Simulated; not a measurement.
# CaO6RuBa2, PBE: a self-consistent calculation at fixed positions

Program: an electronic-structure code (development build), plane waves with its own PAW datasets. The cell is a known structure type with other elements put in, then strained and with its atoms displaced. It was generated, and needn't be a real material.

## Input

Lengths are in Å, energies in eV and positions fractional. Keys for the starting density, mixing and convergence are left out.

```yaml
crystal:
  lattice:
    - [-0.06934, 4.222988, 4.260377]
    - [4.104238, -0.00312, 4.194156]
    - [4.093378, 4.145907, 0.007741]
  atoms:
    - { symbol: Ca, position: [0.978062, 0.004888, 0.012985] }
    - { symbol: O, position: [0.768734, 0.275111, 0.250009] }
    - { symbol: O, position: [0.251173, 0.763688, 0.257078] }
    - { symbol: O, position: [0.23902, 0.727818, 0.718508] }
    - { symbol: O, position: [0.718261, 0.281908, 0.7099] }
    - { symbol: O, position: [0.278325, 0.250124, 0.7298] }
    - { symbol: O, position: [0.68614, 0.761693, 0.27096] }
    - { symbol: Ru, position: [0.474736, 0.535385, 0.49698], spin: 2.0 }
    - { symbol: Ba, position: [0.260686, 0.257921, 0.243075] }
    - { symbol: Ba, position: [0.728579, 0.719471, 0.776654] }
kpoints:
  mp_grid: { grid: [4, 4, 4], shift: [0.5, 0.5, 0.0] }
magnetization:
  spin_polarized: true
scf:
  occupations: { method: methfessel_paxton, width: 0.0169 }
hamiltonian:
  pseudopotentials: { kind: paw }
  xc: pbe
basis:
  ecutwfc: 420
```

## Result

- Free energy: -23005.1734 eV per cell, -2300.5173 eV per atom (its zero depends on the PAW datasets)
- Energy extrapolated to zero smearing: -23005.1734 eV per cell
- Valence electrons: 82
- k-points at the start of the run: 32
- Spin: collinear
- Total spin moment of the cell: about 2.0 μB

Electrons near each atom are the smooth valence density's integral over a sphere (radii in Å: Ca 1.40, O 0.95, Ru 1.40, Ba 1.40). The spheres may overlap, only waves up to 11 Å⁻¹ are summed, and the values aren't ionic charges. The spin moments are the program's own, from other spheres that don't overlap.

| Atom | Electrons | Spin moment, μB |
|---|---|---|
| Ca 1 | 8.90 | 0.00 |
| O 2 | 5.63 | 0.00 |
| O 3 | 5.67 | 0.09 |
| O 4 | 5.79 | 0.13 |
| O 5 | 5.65 | 0.10 |
| O 6 | 5.61 | 0.07 |
| O 7 | 5.71 | 0.11 |
| Ru 8 | 16.34 | 0.81 |
| Ba 9 | 7.37 | 0.01 |
| Ba 10 | 7.38 | 0.01 |

Long-wave Fourier components of the smooth valence density, as its integral over the cell times exp(-iG·r), in electrons:

| h k l | d, Å | Re | Im |
|---|---|---|---|
| 1 0 0 | 4.909 | -9.39 | -1.39 |
| 0 1 0 | 4.808 | -7.95 | 2.32 |
| 1 1 1 | 4.801 | -10.6 | 0.16 |
| 0 0 1 | 4.790 | -7.70 | -1.27 |
| 1 1 0 | 4.223 | 18.7 | -2.76 |
| 1 0 1 | 4.185 | 18.4 | 2.65 |
| 0 1 1 | 4.133 | 18.3 | -4.99 |
| 2 1 1 | 2.999 | 13.0 | -0.01 |
| 1 0 -1 | 2.974 | 13.2 | 3.28 |
| 1 -1 0 | 2.969 | 11.7 | 3.46 |
| 0 1 -1 | 2.947 | 12.4 | 0.42 |
| 1 2 1 | 2.933 | 12.8 | -3.24 |
| 1 1 2 | 2.913 | 13.8 | -2.69 |
| 2 1 0 | 2.566 | 3.89 | 1.22 |

This state isn't known to be the ground state.
